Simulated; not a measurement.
# Sm2B2O7, r2SCAN: a self-consistent calculation at fixed positions

Program: an electronic-structure code (development build), plane waves with its own PAW datasets. The cell is a known structure type with other elements put in, then strained and with its atoms displaced. It was generated, and needn't be a real material.

## Input

Lengths are in Å, energies in eV and positions fractional. Keys for the starting density, mixing and convergence are left out.

```yaml
crystal:
  lattice:
    - [3.343001, 4.275842, 0.025829]
    - [3.467119, -4.370893, -0.065087]
    - [0.983229, -0.060259, -4.741053]
  atoms:
    - { symbol: Sm, position: [0.703351, 0.306741, 0.508058] }
    - { symbol: Sm, position: [0.317418, 0.717855, 0.484738] }
    - { symbol: B, position: [0.195475, 0.216241, 0.071625] }
    - { symbol: B, position: [0.775763, 0.773442, 0.920047] }
    - { symbol: O, position: [0.396171, 0.414202, 0.789726] }
    - { symbol: O, position: [0.623691, 0.609168, 0.202727] }
    - { symbol: O, position: [0.000963, 0.000267, 0.974576] }
    - { symbol: O, position: [0.36405, 0.088165, 0.291152] }
    - { symbol: O, position: [0.901004, 0.603866, 0.730652] }
    - { symbol: O, position: [0.616713, 0.909977, 0.730085] }
    - { symbol: O, position: [0.102333, 0.389492, 0.259861] }
kpoints:
  mp_grid: { grid: [4, 4, 4], shift: [0.0, 0.5, 0.0] }
magnetization:
  spin_polarized: false
scf:
  occupations: { method: fermi_dirac }
  lower_state_search: standard
hamiltonian:
  pseudopotentials: { kind: paw }
  xc: r2scan
basis:
  ecutwfc: 500
```

## Result

- Free energy: -20808.2792 eV per cell, -1891.6617 eV per atom (its zero depends on the PAW datasets)
- Energy extrapolated to zero smearing: -20808.0769 eV per cell
- Valence electrons: 80
- k-points at the start of the run: 32
- Spin: not polarised

Electrons near each atom are the smooth valence density's integral over a sphere (radii in Å: Sm 1.40, B 1.15, O 0.95). The spheres may overlap, only waves up to 11 Å⁻¹ are summed, and the values aren't ionic charges.

| Atom | Electrons |
|---|---|
| Sm 1 | 13.75 |
| Sm 2 | 13.81 |
| B 3 | 3.42 |
| B 4 | 3.67 |
| O 5 | 5.66 |
| O 6 | 5.76 |
| O 7 | 5.75 |
| O 8 | 5.72 |
| O 9 | 5.72 |
| O 10 | 5.77 |
| O 11 | 5.73 |

Long-wave Fourier components of the smooth valence density, as its integral over the cell times exp(-iG·r), in electrons:

| h k l | d, Å | Re | Im |
|---|---|---|---|
| 0 1 0 | 5.336 | -8.95 | 1.12 |
| 1 0 0 | 5.216 | -9.26 | 0.59 |
| 0 0 1 | 4.735 | -15.1 | 0.62 |
| 1 -1 0 | 4.321 | -3.83 | 0.05 |
| 0 1 1 | 3.906 | 2.27 | 0.38 |
| 1 0 1 | 3.803 | 2.09 | 0.20 |
| 1 1 0 | 3.329 | 4.41 | -4.06 |
| 1 0 -1 | 3.269 | 18.8 | 0.13 |
| 0 1 -1 | 3.263 | 12.6 | -0.27 |
| 1 -1 -1 | 3.224 | 24.4 | 0.83 |
| 1 -1 1 | 3.160 | 24.0 | 1.54 |
| 1 1 1 | 3.037 | -22.5 | 3.32 |
| 0 2 0 | 2.668 | -1.74 | 1.56 |
| 1 -2 0 | 2.667 | 8.59 | 0.74 |

This state isn't known to be the ground state.
